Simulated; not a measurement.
# Te, PBE: a self-consistent calculation at fixed positions

Program: an electronic-structure code (development build), plane waves with its own PAW datasets. The system is an isolated atom, molecule or cluster in a periodic box.

## Input

Lengths are in Å, energies in eV and positions fractional. Keys for the starting density, mixing and convergence are left out.

```yaml
crystal:
  lattice:
    - [7.471805, 0.0, 0.0]
    - [0.0, 7.834022, 0.0]
    - [0.0, 0.0, 9.231005]
  atoms:
    - { symbol: Te, position: [0.635633, 0.943071, 0.145862] }
kpoints:
  mp_grid: { grid: [1, 1, 1], shift: [0.0, 0.0, 0.0] }
magnetization:
  spin_polarized: false
scf:
  occupations: { method: fermi_dirac }
  lower_state_search: "off"
hamiltonian:
  pseudopotentials: { kind: paw }
  xc: pbe
basis:
  ecutwfc: 420
```

## Result

- Free energy: -6977.1807 eV per cell, -6977.1807 eV per atom (its zero depends on the PAW datasets)
- Energy extrapolated to zero smearing: -6976.9898 eV per cell
- Valence electrons: 16
- k-points at the start of the run: 1
- Spin: not polarised

Electrons near each atom are the smooth valence density's integral over a sphere (radii in Å: Te 1.40). The spheres may overlap, only waves up to 11 Å⁻¹ are summed, and the values aren't ionic charges.

| Atom | Electrons |
|---|---|
| Te 1 | 13.82 |

Long-wave Fourier components of the smooth valence density, as its integral over the cell times exp(-iG·r), in electrons:

| h k l | d, Å | Re | Im |
|---|---|---|---|
| 0 0 1 | 9.231 | 9.07 | -11.8 |
| 0 1 0 | 7.834 | 13.6 | 5.08 |
| 1 0 0 | 7.472 | -9.48 | 10.8 |
| 0 1 1 | 5.973 | 11.5 | -7.21 |
| 0 1 -1 | 5.973 | 3.98 | 13.0 |
| 1 0 1 | 5.808 | 2.65 | 13.2 |
| 1 0 -1 | 5.808 | -13.5 | -0.87 |
| 1 1 0 | 5.407 | -11.6 | 6.25 |
| 1 -1 0 | 5.407 | -4.65 | 12.3 |
| 1 1 1 | 4.665 | -1.97 | 12.3 |
| 1 1 -1 | 4.665 | -11.3 | -5.08 |
| 1 -1 1 | 4.665 | 6.54 | 10.5 |
| 1 -1 -1 | 4.665 | -11.9 | 3.59 |
| 0 0 2 | 4.615 | -3.20 | -11.9 |

This state isn't known to be the ground state.
